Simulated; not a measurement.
# O6CoReSr2, a composed functional: a self-consistent calculation at fixed positions

Program: an electronic-structure code (development build), plane waves with its own PAW datasets. The cell is disordered. It was generated, and needn't be a real material.

## Input

Lengths are in Å, energies in eV and positions fractional. Keys for the starting density, mixing and convergence are left out.

```yaml
crystal:
  lattice:
    - [5.557628, -0.069164, 0.343865]
    - [-0.301595, 4.350547, 0.20531]
    - [-0.840945, 0.466033, 5.334971]
  atoms:
    - { symbol: O, position: [0.096549, 0.888875, 0.317795] }
    - { symbol: O, position: [0.947325, 0.868794, 0.577004] }
    - { symbol: O, position: [0.102801, 0.774139, 0.034833] }
    - { symbol: O, position: [0.258105, 0.177942, 0.446072] }
    - { symbol: Co, position: [0.539571, 0.844127, 0.124163] }
    - { symbol: Re, position: [0.540819, 0.879687, 0.642951] }
    - { symbol: Sr, position: [0.848287, 0.346284, 0.285815] }
    - { symbol: Sr, position: [0.239384, 0.316652, 0.873762] }
    - { symbol: O, position: [0.280819, 0.53887, 0.28654] }
    - { symbol: O, position: [0.500242, 0.413647, 0.521044] }
kpoints:
  mp_grid: { grid: [3, 4, 4], shift: [0.5, 0.5, 0.0] }
magnetization:
  spin_polarized: false
scf:
  occupations: { method: cold, width: 0.1051 }
  lower_state_search: "off"
hamiltonian:
  pseudopotentials: { kind: paw }
  xc: { exchange: { slater: 0.49, b88: 0.51 }, correlation: pbe }
basis:
  ecutwfc: 420
```

## Result

- Free energy: -26093.7362 eV per cell, -2609.3736 eV per atom (its zero depends on the PAW datasets)
- Energy extrapolated to zero smearing: -26093.7402 eV per cell
- Valence electrons: 88
- k-points at the start of the run: 24
- Spin: not polarised

Electrons near each atom are the smooth valence density's integral over a sphere (radii in Å: O 0.95, Co 1.39, Re 1.40, Sr 1.40). The spheres may overlap, only waves up to 11 Å⁻¹ are summed, and the values aren't ionic charges.

| Atom | Electrons |
|---|---|
| O 1 | 5.52 |
| O 2 | 5.46 |
| O 3 | 5.50 |
| O 4 | 5.60 |
| Co 5 | 16.54 |
| Re 6 | 13.33 |
| Sr 7 | 8.23 |
| Sr 8 | 8.23 |
| O 9 | 5.56 |
| O 10 | 5.60 |

Long-wave Fourier components of the smooth valence density, as its integral over the cell times exp(-iG·r), in electrons:

| h k l | d, Å | Re | Im |
|---|---|---|---|
| 1 0 0 | 5.531 | -14.7 | -9.77 |
| 0 0 1 | 5.346 | -6.40 | -13.0 |
| 0 1 0 | 4.312 | 10.8 | 14.4 |
| 1 0 -1 | 4.019 | -0.10 | 1.30 |
| 1 0 1 | 3.690 | -1.67 | -4.86 |
| 0 1 1 | 3.605 | 3.68 | 10.9 |
| 1 -1 0 | 3.515 | 0.92 | 12.4 |
| 1 1 0 | 3.297 | -9.38 | -3.38 |
| 1 -1 -1 | 3.188 | -11.0 | 0.61 |
| 0 1 -1 | 3.153 | -4.13 | 5.39 |
| 1 1 1 | 2.876 | -12.2 | -10.4 |
| 2 0 0 | 2.766 | 13.7 | -9.41 |
| 1 1 -1 | 2.741 | -0.33 | 2.60 |
| 1 -1 1 | 2.737 | -7.15 | 15.2 |

This state isn't known to be the ground state.
